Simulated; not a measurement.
# Ag6Sb2, r2SCAN: a self-consistent calculation at fixed positions

Program: an electronic-structure code (development build), plane waves with its own PAW datasets. The cell is a known structure type with other elements put in, at an estimated volume, with no exact symmetry. It was generated, and needn't be a real material.

## Input

Lengths are in Å, energies in eV and positions fractional. Keys for the starting density, mixing and convergence are left out.

```yaml
crystal:
  lattice:
    - [6.07085576, 0.03688554, -0.02139995]
    - [0.02986623, 4.89077234, -0.0102755]
    - [-0.01872053, -0.01110219, 5.28459759]
  atoms:
    - { symbol: Ag, position: [0.258633, 0.005662, 0.836962] }
    - { symbol: Ag, position: [0.757686, 0.000243, 0.841913] }
    - { symbol: Ag, position: [0.755008, 0.493203, 0.171249] }
    - { symbol: Ag, position: [0.249778, 0.50763, 0.155993] }
    - { symbol: Sb, position: [0.991891, 0.017279, 0.321605] }
    - { symbol: Sb, position: [0.49875, 0.492432, 0.663887] }
    - { symbol: Ag, position: [0.998913, 0.497807, 0.674537] }
    - { symbol: Ag, position: [0.500563, 0.003877, 0.322787] }
kpoints:
  mp_grid: { grid: [3, 4, 4], shift: [0.0, 0.0, 0.5] }
magnetization:
  spin_polarized: false
scf:
  occupations: { method: fermi_dirac, width: 0.129 }
  lower_state_search: "off"
hamiltonian:
  pseudopotentials: { kind: paw }
  xc: r2scan
basis:
  ecutwfc: 500
```

## Result

- Free energy: -58621.4809 eV per cell, -7327.6851 eV per atom (its zero depends on the PAW datasets)
- Energy extrapolated to zero smearing: -58621.4239 eV per cell
- Valence electrons: 144
- k-points at the start of the run: 24
- Spin: not polarised

Electrons near each atom are the smooth valence density's integral over a sphere (radii in Å: Ag 1.40, Sb 1.40). The spheres may overlap, only waves up to 11 Å⁻¹ are summed, and the values aren't ionic charges.

| Atom | Electrons |
|---|---|
| Ag 1 | 18.03 |
| Ag 2 | 18.04 |
| Ag 3 | 18.05 |
| Ag 4 | 18.03 |
| Sb 5 | 13.11 |
| Sb 6 | 13.09 |
| Ag 7 | 18.03 |
| Ag 8 | 18.04 |

Long-wave Fourier components of the smooth valence density, as its integral over the cell times exp(-iG·r), in electrons:

| h k l | d, Å | Re | Im |
|---|---|---|---|
| 1 0 0 | 6.070 | 0.44 | 0.72 |
| 0 0 1 | 5.285 | 8.05 | -0.96 |
| 0 1 0 | 4.891 | -0.04 | -2.99 |
| 1 0 -1 | 4.000 | -0.64 | -8.21 |
| 1 0 1 | 3.972 | 2.35 | 6.00 |
| 1 1 0 | 3.831 | -7.88 | 0.11 |
| 1 -1 0 | 3.786 | -9.63 | 1.06 |
| 0 1 -1 | 3.597 | 1.78 | -4.27 |
| 0 1 1 | 3.582 | 1.30 | 5.83 |
| 1 1 -1 | 3.113 | 3.92 | 2.74 |
| 1 1 1 | 3.091 | 2.30 | -0.03 |
| 1 -1 -1 | 3.079 | 1.49 | -0.43 |
| 1 -1 1 | 3.076 | 3.26 | 2.51 |
| 2 0 0 | 3.035 | -7.48 | 4.52 |

This state isn't known to be the ground state.
